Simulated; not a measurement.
# PbGeS4Li2, LDA: a self-consistent calculation at fixed positions

Program: an electronic-structure code (development build), plane waves with its own PAW datasets. The cell matches entry 4002652 of the Crystallography Open Database, at 0.983 times its volume per atom.

## Input

Lengths are in Å, energies in eV and positions fractional. Keys for the starting density, mixing and convergence are left out.

```yaml
crystal:
  lattice:
    - [-3.242823, 3.242823, 3.858285]
    - [3.242823, -3.242823, 3.858285]
    - [3.242823, 3.242823, -3.858285]
  atoms:
    - { symbol: Pb, position: [0.0, 0.0, 0.0] }
    - { symbol: Ge, position: [0.5, 0.5, 0.0] }
    - { symbol: S, position: [0.4654, 0.4654, 0.606] }
    - { symbol: S, position: [0.5346, 0.1406, 0.0] }
    - { symbol: S, position: [0.8594, 0.8594, 0.394] }
    - { symbol: S, position: [0.1406, 0.5346, 0.0] }
    - { symbol: Li, position: [0.75, 0.25, 0.5] }
    - { symbol: Li, position: [0.25, 0.75, 0.5] }
kpoints:
  mp_grid: { grid: [4, 4, 4], shift: [0.5, 0.5, 0.5] }
magnetization:
  spin_polarized: false
scf:
  occupations: { method: fermi_dirac }
  lower_state_search: "off"
hamiltonian:
  pseudopotentials: { kind: paw }
  xc: lda
basis:
  ecutwfc: 420
```

## Result

- Free energy: -19706.1930 eV per cell, -2463.2741 eV per atom (its zero depends on the PAW datasets)
- Energy extrapolated to zero smearing: -19706.1930 eV per cell
- Valence electrons: 58
- k-points at the start of the run: 11
- Spin: not polarised

Electrons near each atom are the smooth valence density's integral over a sphere (radii in Å: Pb 1.40, Ge 1.40, S 1.32, Li 1.40). The spheres may overlap, only waves up to 11 Å⁻¹ are summed, and the values aren't ionic charges.

| Atom | Electrons |
|---|---|
| Pb 1 | 11.81 |
| Ge 2 | 13.52 |
| S 3 | 5.36 |
| S 4 | 5.36 |
| S 5 | 5.36 |
| S 6 | 5.36 |
| Li 7 | 2.90 |
| Li 8 | 2.90 |

Long-wave Fourier components of the smooth valence density, as its integral over the cell times exp(-iG·r), in electrons:

| h k l | d, Å | Re | Im |
|---|---|---|---|
| 0 1 -1 | 4.965 | -4.21 | 0.00 |
| 1 0 0 | 4.965 | -4.21 | 0.00 |
| 0 1 0 | 4.965 | -4.21 | 0.00 |
| 1 0 -1 | 4.965 | -4.21 | 0.00 |
| 0 0 1 | 4.586 | 19.0 | 0.00 |
| 1 -1 0 | 4.586 | 19.0 | 0.00 |
| 1 1 -1 | 3.858 | 9.07 | 0.00 |
| 1 -1 1 | 3.243 | 12.4 | 0.00 |
| 1 -1 -1 | 3.243 | 12.4 | 0.00 |
| 0 2 -1 | 2.952 | 20.0 | -8.23 |
| 1 1 0 | 2.952 | 20.0 | 8.23 |
| 2 0 -1 | 2.952 | 20.0 | -8.23 |
| 1 1 -2 | 2.952 | 20.0 | 8.23 |
| 0 1 1 | 2.715 | -1.18 | -4.45 |

This state isn't known to be the ground state.
